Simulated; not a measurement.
# Ge2Ba2Si2, a composed functional: a self-consistent calculation at fixed positions

Program: an electronic-structure code (development build), plane waves with its own PAW datasets. The cell is a known structure type with other elements put in, at an estimated volume. It was generated, and needn't be a real material.

## Input

Lengths are in Å, energies in eV and positions fractional. Keys for the starting density, mixing and convergence are left out.

```yaml
crystal:
  lattice:
    - [4.487621, 0.0, 0.0]
    - [-2.243811, 3.886399, 0.0]
    - [0.0, 0.0, 9.721333]
  atoms:
    - { symbol: Ge, position: [0.3333, 0.6667, 0.25] }
    - { symbol: Ge, position: [0.6666, 0.3333, 0.75] }
    - { symbol: Ba, position: [0.0, 0.0, 0.0] }
    - { symbol: Ba, position: [0.0, 0.0, 0.5] }
    - { symbol: Si, position: [0.3333, 0.6667, 0.75] }
    - { symbol: Si, position: [0.6666, 0.3333, 0.25] }
kpoints:
  mp_grid: { grid: [5, 5, 2], shift: [0.0, 0.0, 0.5] }
magnetization:
  spin_polarized: false
scf:
  occupations: { method: gaussian, width: 0.0619 }
  lower_state_search: "off"
hamiltonian:
  pseudopotentials: { kind: paw }
  xc: { exchange: { rpbe: 0.43, slater: 0.57 }, correlation: lyp }
basis:
  ecutwfc: 420
```

## Result

- Free energy: -21325.4288 eV per cell, -3554.2381 eV per atom (its zero depends on the PAW datasets)
- Energy extrapolated to zero smearing: -21325.4288 eV per cell
- Valence electrons: 56
- k-points at the start of the run: 9
- Spin: not polarised

Electrons near each atom are the smooth valence density's integral over a sphere (radii in Å: Ge 1.40, Ba 1.40, Si 1.40). The spheres may overlap, only waves up to 11 Å⁻¹ are summed, and the values aren't ionic charges.

| Atom | Electrons |
|---|---|
| Ge 1 | 12.91 |
| Ge 2 | 12.91 |
| Ba 3 | 7.36 |
| Ba 4 | 7.36 |
| Si 5 | 3.17 |
| Si 6 | 3.17 |

Long-wave Fourier components of the smooth valence density, as its integral over the cell times exp(-iG·r), in electrons:

| h k l | d, Å | Re | Im |
|---|---|---|---|
| 0 0 2 | 4.861 | -16.2 | 0.00 |
| 0 1 0 | 3.886 | -2.90 | 0.00 |
| 1 0 0 | 3.886 | -2.91 | 0.00 |
| 1 -1 0 | 3.886 | -2.91 | 0.00 |
| 0 1 1 | 3.609 | 15.6 | 0.00 |
| 0 1 -1 | 3.609 | -15.6 | 0.00 |
| 1 0 1 | 3.609 | -15.6 | 0.00 |
| 1 0 -1 | 3.609 | 15.6 | 0.00 |
| 1 -1 1 | 3.609 | 15.6 | 0.00 |
| 1 -1 -1 | 3.609 | -15.6 | 0.00 |
| 0 1 2 | 3.035 | 17.8 | 0.00 |
| 0 1 -2 | 3.035 | 17.8 | 0.00 |
| 1 0 2 | 3.035 | 17.8 | 0.00 |
| 1 0 -2 | 3.035 | 17.8 | 0.00 |

This state isn't known to be the ground state.
